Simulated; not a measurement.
# SnRb2I6, a composed functional: a self-consistent calculation at fixed positions

Program: an electronic-structure code (development build), plane waves with its own PAW datasets. The cell matches entry 1010052 of the Crystallography Open Database, at 1.001 times its volume per atom.

## Input

Lengths are in Å, energies in eV and positions fractional. Keys for the starting density, mixing and convergence are left out.

```yaml
crystal:
  lattice:
    - [0.0, 5.801076, 5.801076]
    - [5.801076, 0.0, 5.801076]
    - [5.801076, 5.801076, 0.0]
  atoms:
    - { symbol: Sn, position: [0.0, 0.0, 0.0] }
    - { symbol: Rb, position: [0.25, 0.25, 0.25] }
    - { symbol: Rb, position: [0.75, 0.75, 0.75] }
    - { symbol: I, position: [0.755, 0.245, 0.245] }
    - { symbol: I, position: [0.245, 0.755, 0.245] }
    - { symbol: I, position: [0.245, 0.755, 0.755] }
    - { symbol: I, position: [0.755, 0.245, 0.755] }
    - { symbol: I, position: [0.245, 0.245, 0.755] }
    - { symbol: I, position: [0.755, 0.755, 0.245] }
kpoints:
  mp_grid: { grid: [3, 3, 3], shift: [0.0, 0.0, 0.0] }
magnetization:
  spin_polarized: false
scf:
  occupations: { method: cold, width: 0.0157 }
  lower_state_search: "off"
hamiltonian:
  pseudopotentials: { kind: paw }
  xc: { exchange: rpbe, correlation: lda }
basis:
  ecutwfc: 420
```

## Result

- Free energy: -58227.6558 eV per cell, -6469.7395 eV per atom (its zero depends on the PAW datasets)
- Energy extrapolated to zero smearing: -58227.6558 eV per cell
- Valence electrons: 134
- k-points at the start of the run: 4
- Spin: not polarised

Electrons near each atom are the smooth valence density's integral over a sphere (radii in Å: Sn 1.40, Rb 1.40, I 1.40). The spheres may overlap, only waves up to 11 Å⁻¹ are summed, and the values aren't ionic charges.

| Atom | Electrons |
|---|---|
| Sn 1 | 12.16 |
| Rb 2 | 7.44 |
| Rb 3 | 7.44 |
| I 4 | 15.17 |
| I 5 | 15.17 |
| I 6 | 15.17 |
| I 7 | 15.17 |
| I 8 | 15.17 |
| I 9 | 15.17 |

Long-wave Fourier components of the smooth valence density, as its integral over the cell times exp(-iG·r), in electrons:

| h k l | d, Å | Re | Im |
|---|---|---|---|
| 0 1 0 | 6.699 | 15.0 | 0.00 |
| 1 0 0 | 6.699 | 15.0 | 0.00 |
| 1 1 1 | 6.699 | 15.0 | 0.00 |
| 0 0 1 | 6.699 | 15.0 | 0.00 |
| 0 1 1 | 5.801 | 26.9 | 0.00 |
| 1 0 1 | 5.801 | 26.9 | 0.00 |
| 1 1 0 | 5.801 | 26.9 | 0.00 |
| 1 1 2 | 4.102 | -4.08 | 0.00 |
| 1 2 1 | 4.102 | -4.08 | 0.00 |
| 1 -1 0 | 4.102 | -4.08 | 0.00 |
| 2 1 1 | 4.102 | -4.08 | 0.00 |
| 0 1 -1 | 4.102 | -4.08 | 0.00 |
| 1 0 -1 | 4.102 | -4.08 | 0.00 |
| 2 2 1 | 3.498 | 8.39 | 0.00 |

This state isn't known to be the ground state.
